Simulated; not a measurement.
# ReO6Sr2Zn, a composed functional: a self-consistent calculation at fixed positions

Program: an electronic-structure code (development build), plane waves with its own PAW datasets. The cell is strained, with displaced atoms. It was generated, and needn't be a real material.

## Input

Lengths are in Å, energies in eV and positions fractional. Keys for the starting density, mixing and convergence are left out.

```yaml
crystal:
  lattice:
    - [-0.063197, 5.665519, -0.039169]
    - [5.550821, -0.063197, 0.06521]
    - [2.697023, 2.829265, -4.14101]
  atoms:
    - { symbol: Re, position: [0.446608, 0.474136, 0.043373] }
    - { symbol: O, position: [0.279526, 0.196864, 0.457152] }
    - { symbol: O, position: [0.779006, 0.771115, 0.488935] }
    - { symbol: O, position: [0.225694, 0.307727, 0.983291] }
    - { symbol: O, position: [0.281292, 0.769538, 0.003491] }
    - { symbol: O, position: [0.772778, 0.666413, 0.010734] }
    - { symbol: O, position: [0.696791, 0.236709, 0.990264] }
    - { symbol: Sr, position: [0.751213, 0.25012, 0.483467] }
    - { symbol: Sr, position: [0.188767, 0.7179, 0.534185] }
    - { symbol: Zn, position: [0.05616, 0.018272, 0.937887] }
kpoints:
  mp_grid: { grid: [4, 4, 4], shift: [0.5, 0.5, 0.5] }
magnetization:
  spin_polarized: false
scf:
  occupations: { method: methfessel_paxton, width: 0.0144 }
  lower_state_search: "off"
hamiltonian:
  pseudopotentials: { kind: paw }
  xc:
    exchange: { pbe: { weight: 1.0, kappa: 0.753, mu: 0.1668 } }
    correlation: pbe
basis:
  ecutwfc: 420
```

## Result

- Free energy: -24489.9206 eV per cell, -2448.9921 eV per atom (its zero depends on the PAW datasets)
- Energy extrapolated to zero smearing: -24489.9206 eV per cell
- Valence electrons: 83
- k-points at the start of the run: 32
- Spin: not polarised

Electrons near each atom are the smooth valence density's integral over a sphere (radii in Å: Re 1.40, O 0.95, Sr 1.40, Zn 1.40). The spheres may overlap, only waves up to 11 Å⁻¹ are summed, and the values aren't ionic charges.

| Atom | Electrons |
|---|---|
| Re 1 | 14.87 |
| O 2 | 5.82 |
| O 3 | 5.56 |
| O 4 | 5.80 |
| O 5 | 5.74 |
| O 6 | 5.67 |
| O 7 | 5.64 |
| Sr 8 | 8.04 |
| Sr 9 | 8.11 |
| Zn 10 | 11.55 |

Long-wave Fourier components of the smooth valence density, as its integral over the cell times exp(-iG·r), in electrons:

| h k l | d, Å | Re | Im |
|---|---|---|---|
| 1 0 1 | 4.709 | -3.47 | -0.59 |
| 0 1 0 | 4.663 | -3.42 | -3.02 |
| 1 0 0 | 4.651 | 0.30 | -6.45 |
| 0 1 1 | 4.566 | -7.70 | 2.37 |
| 0 0 1 | 4.153 | 17.0 | 0.17 |
| 1 -1 0 | 4.009 | 15.0 | -5.98 |
| 1 1 1 | 3.920 | 16.6 | -0.83 |
| 1 -1 1 | 2.922 | 14.4 | 0.41 |
| 1 1 0 | 2.861 | 13.3 | 2.77 |
| 1 -1 -1 | 2.848 | 13.2 | 1.97 |
| 1 1 2 | 2.841 | 15.4 | 1.36 |
| 2 0 1 | 2.832 | 15.9 | 0.01 |
| 0 2 1 | 2.774 | 16.2 | 4.58 |
| 1 0 2 | 2.501 | 0.97 | 4.49 |

This state isn't known to be the ground state.
